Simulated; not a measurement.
# Si2Se2Hf2, LDA with spin-orbit coupling: a self-consistent calculation at fixed positions

Program: an electronic-structure code (development build), plane waves with its own PAW datasets. The cell is a known structure type with other elements put in, then strained and with its atoms displaced. It was generated, and needn't be a real material.

## Input

Lengths are in Å, energies in eV and positions fractional. Keys for the starting density, mixing and convergence are left out.

```yaml
crystal:
  lattice:
    - [3.797729, 0.093587, 0.060851]
    - [0.093587, 3.599043, -0.100733]
    - [0.140374, -0.232376, 8.48704]
  atoms:
    - { symbol: Si, position: [0.938072, 0.967697, 0.9822] }
    - { symbol: Si, position: [0.535373, 0.4767, 0.993424] }
    - { symbol: Se, position: [0.470306, 0.96683, 0.613109] }
    - { symbol: Se, position: [0.995036, 0.549369, 0.36275] }
    - { symbol: Hf, position: [0.514664, 0.018282, 0.248086] }
    - { symbol: Hf, position: [0.034121, 0.46192, 0.761671] }
kpoints:
  mp_grid: { grid: [5, 5, 2], shift: [0.0, 0.5, 0.0] }
magnetization:
  noncollinear: true
  spin_orbit: true
scf:
  occupations: { method: methfessel_paxton, width: 0.0546 }
hamiltonian:
  pseudopotentials: { kind: paw_fr }
  xc: lda
basis:
  ecutwfc: 420
```

## Result

- Free energy: -42978.4619 eV per cell, -7163.0770 eV per atom (its zero depends on the PAW datasets)
- Energy extrapolated to zero smearing: -42978.4618 eV per cell
- Valence electrons: 92
- k-points at the start of the run: 26
- Spin: spinor wavefunctions, with every site's spin moment under 0.01 μB

Electrons near each atom are the smooth valence density's integral over a sphere (radii in Å: Si 1.40, Se 1.40, Hf 1.40). The spheres may overlap, only waves up to 11 Å⁻¹ are summed, and the values aren't ionic charges.

| Atom | Electrons |
|---|---|
| Si 1 | 3.69 |
| Si 2 | 3.64 |
| Se 3 | 15.09 |
| Se 4 | 15.13 |
| Hf 5 | 23.96 |
| Hf 6 | 24.07 |

Long-wave Fourier components of the smooth valence density, as its integral over the cell times exp(-iG·r), in electrons:

| h k l | d, Å | Re | Im |
|---|---|---|---|
| 0 0 1 | 8.473 | -12.3 | -1.14 |
| 0 0 2 | 4.237 | -37.1 | 3.18 |
| 1 0 0 | 3.792 | -0.22 | -3.19 |
| 0 1 0 | 3.591 | 0.69 | -0.50 |
| 1 0 1 | 3.507 | 9.68 | 23.1 |
| 1 0 -1 | 3.417 | -5.22 | -18.5 |
| 0 1 -1 | 3.376 | -5.98 | 16.1 |
| 0 1 1 | 3.241 | 0.80 | -24.4 |
| 1 0 2 | 2.876 | -4.58 | 26.2 |
| 0 0 3 | 2.825 | 11.7 | 4.19 |
| 0 1 -2 | 2.819 | 3.02 | 28.4 |
| 1 0 -2 | 2.778 | -0.92 | -21.1 |
| 1 1 0 | 2.678 | -49.3 | 2.21 |
| 0 1 2 | 2.666 | 1.85 | -16.4 |

This state isn't known to be the ground state.
